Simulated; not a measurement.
# Pd2PrAl3, a composed functional: a self-consistent calculation at fixed positions

Program: an electronic-structure code (development build), plane waves with its own PAW datasets. The cell is a known structure type with other elements put in, at an estimated volume. It was generated, and needn't be a real material.

## Input

Lengths are in Å, energies in eV and positions fractional. Keys for the starting density, mixing and convergence are left out.

```yaml
crystal:
  lattice:
    - [2.724737, 4.719381, 0.0]
    - [-2.724737, 4.719381, 0.0]
    - [0.0, 0.0, 4.227931]
  atoms:
    - { symbol: Pd, position: [0.3333, 0.3334, 0.0] }
    - { symbol: Pd, position: [0.6666, 0.6667, 0.0] }
    - { symbol: Pr, position: [0.0, 0.0, 0.0] }
    - { symbol: Al, position: [0.5, 0.5, 0.5] }
    - { symbol: Al, position: [0.5, 0.0, 0.5] }
    - { symbol: Al, position: [0.0, 0.5, 0.5] }
kpoints:
  mp_grid: { grid: [2, 2, 3], shift: [0, 0, 0] }
magnetization:
  spin_polarized: false
scf:
  occupations: { method: fermi_dirac, width: 0.0228 }
hamiltonian:
  pseudopotentials: { kind: paw }
  xc:
    exchange: hjs_pbesol
    correlation: pbesol
    exx: { coeff: 0.183, omega: 0.167 }
basis:
  ecutwfc: 420
```

## Result

The hybrid ran on the mesh above. Its free energy and density were then corrected to a 4×4×4 mesh, by adding the change that a PBEsol run showed between the two meshes.

- Free energy: -22292.2974 eV per cell, -3715.3829 eV per atom (its zero depends on the PAW datasets)
- Valence electrons: 58
- k-points at the start of the run: 6
- Spin: not polarised

Electrons near each atom are the smooth valence density's integral over a sphere (radii in Å: Pd 1.40, Pr 1.40, Al 1.40). The spheres may overlap, only waves up to 11 Å⁻¹ are summed, and the values aren't ionic charges.

| Atom | Electrons |
|---|---|
| Pd 1 | 17.50 |
| Pd 2 | 17.50 |
| Pr 3 | 10.32 |
| Al 4 | 2.27 |
| Al 5 | 2.26 |
| Al 6 | 2.26 |

Long-wave Fourier components of the smooth valence density, as its integral over the cell times exp(-iG·r), in electrons:

| h k l | d, Å | Re | Im |
|---|---|---|---|
| 0 1 0 | 4.719 | -7.68 | 0.00 |
| 1 0 0 | 4.719 | -7.68 | 0.00 |
| 1 1 0 | 4.719 | -7.65 | 0.00 |
| 0 0 1 | 4.228 | 32.9 | 0.00 |
| 0 1 1 | 3.149 | -5.64 | 0.00 |
| 0 1 -1 | 3.149 | -5.64 | 0.00 |
| 1 0 1 | 3.149 | -5.64 | 0.00 |
| 1 0 -1 | 3.149 | -5.64 | 0.00 |
| 1 1 1 | 3.149 | -5.64 | 0.00 |
| 1 1 -1 | 3.149 | -5.64 | 0.00 |
| 1 -1 0 | 2.725 | 25.8 | 0.01 |
| 1 2 0 | 2.725 | 25.9 | -0.01 |
| 2 1 0 | 2.725 | 25.9 | 0.01 |
| 0 2 0 | 2.360 | -5.49 | 0.01 |

A later search on this cell and these settings reached a state 60 meV per atom lower, so the state above isn't the ground state.
